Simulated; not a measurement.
# O2CdSr2, a composed functional: a self-consistent calculation at fixed positions

Program: an electronic-structure code (development build), plane waves with its own PAW datasets. The cell is a known structure type with other elements put in, then strained and with its atoms displaced. It was generated, and needn't be a real material.

## Input

Lengths are in Å, energies in eV and positions fractional. Keys for the starting density, mixing and convergence are left out.

```yaml
crystal:
  lattice:
    - [-2.099693, 2.775001, 4.437915]
    - [4.248472, 0.03076, 0.00449]
    - [2.139732, 2.949562, -4.530812]
  atoms:
    - { symbol: O, position: [0.757455, 0.540515, 0.740275] }
    - { symbol: O, position: [0.273436, 0.505827, 0.255199] }
    - { symbol: Cd, position: [0.987543, 0.010009, 0.990876] }
    - { symbol: Sr, position: [0.667745, 0.166701, 0.283928] }
    - { symbol: Sr, position: [0.32985, 0.819965, 0.722144] }
kpoints:
  mp_grid: { grid: [4, 5, 4], shift: [0.0, 0.0, 0.0] }
magnetization:
  spin_polarized: false
scf:
  occupations: { method: gaussian, width: 0.089 }
  lower_state_search: "off"
hamiltonian:
  pseudopotentials: { kind: paw }
  xc: { exchange: { b88: 0.26, pbe: 0.74 }, correlation: pbe }
basis:
  ecutwfc: 420
```

## Result

- Free energy: -16489.7519 eV per cell, -3297.9504 eV per atom (its zero depends on the PAW datasets)
- Energy extrapolated to zero smearing: -16489.7413 eV per cell
- Valence electrons: 52
- k-points at the start of the run: 42
- Spin: not polarised

Electrons near each atom are the smooth valence density's integral over a sphere (radii in Å: O 0.95, Cd 1.40, Sr 1.40). The spheres may overlap, only waves up to 11 Å⁻¹ are summed, and the values aren't ionic charges.

| Atom | Electrons |
|---|---|
| O 1 | 5.42 |
| O 2 | 5.41 |
| Cd 3 | 18.70 |
| Sr 4 | 8.01 |
| Sr 5 | 8.01 |

Long-wave Fourier components of the smooth valence density, as its integral over the cell times exp(-iG·r), in electrons:

| h k l | d, Å | Re | Im |
|---|---|---|---|
| 0 0 1 | 4.896 | 13.7 | 0.98 |
| 1 0 0 | 4.755 | 9.49 | 1.34 |
| 1 0 -1 | 4.485 | 17.2 | -1.13 |
| 0 1 0 | 3.843 | 10.6 | 0.80 |
| 1 -1 -1 | 3.836 | 7.65 | 0.94 |
| 0 1 1 | 3.434 | 3.89 | -0.23 |
| 1 -1 0 | 3.388 | 5.51 | 2.51 |
| 1 0 1 | 2.861 | 12.7 | 2.39 |
| 1 -1 -2 | 2.750 | 19.7 | 0.37 |
| 0 1 -1 | 2.731 | 20.2 | -1.32 |
| 1 1 0 | 2.704 | 16.4 | 0.54 |
| 1 0 -2 | 2.686 | 18.3 | -0.11 |
| 2 -1 -1 | 2.676 | 19.5 | 1.89 |
| 2 0 -1 | 2.615 | 18.8 | 1.53 |

This state isn't known to be the ground state.
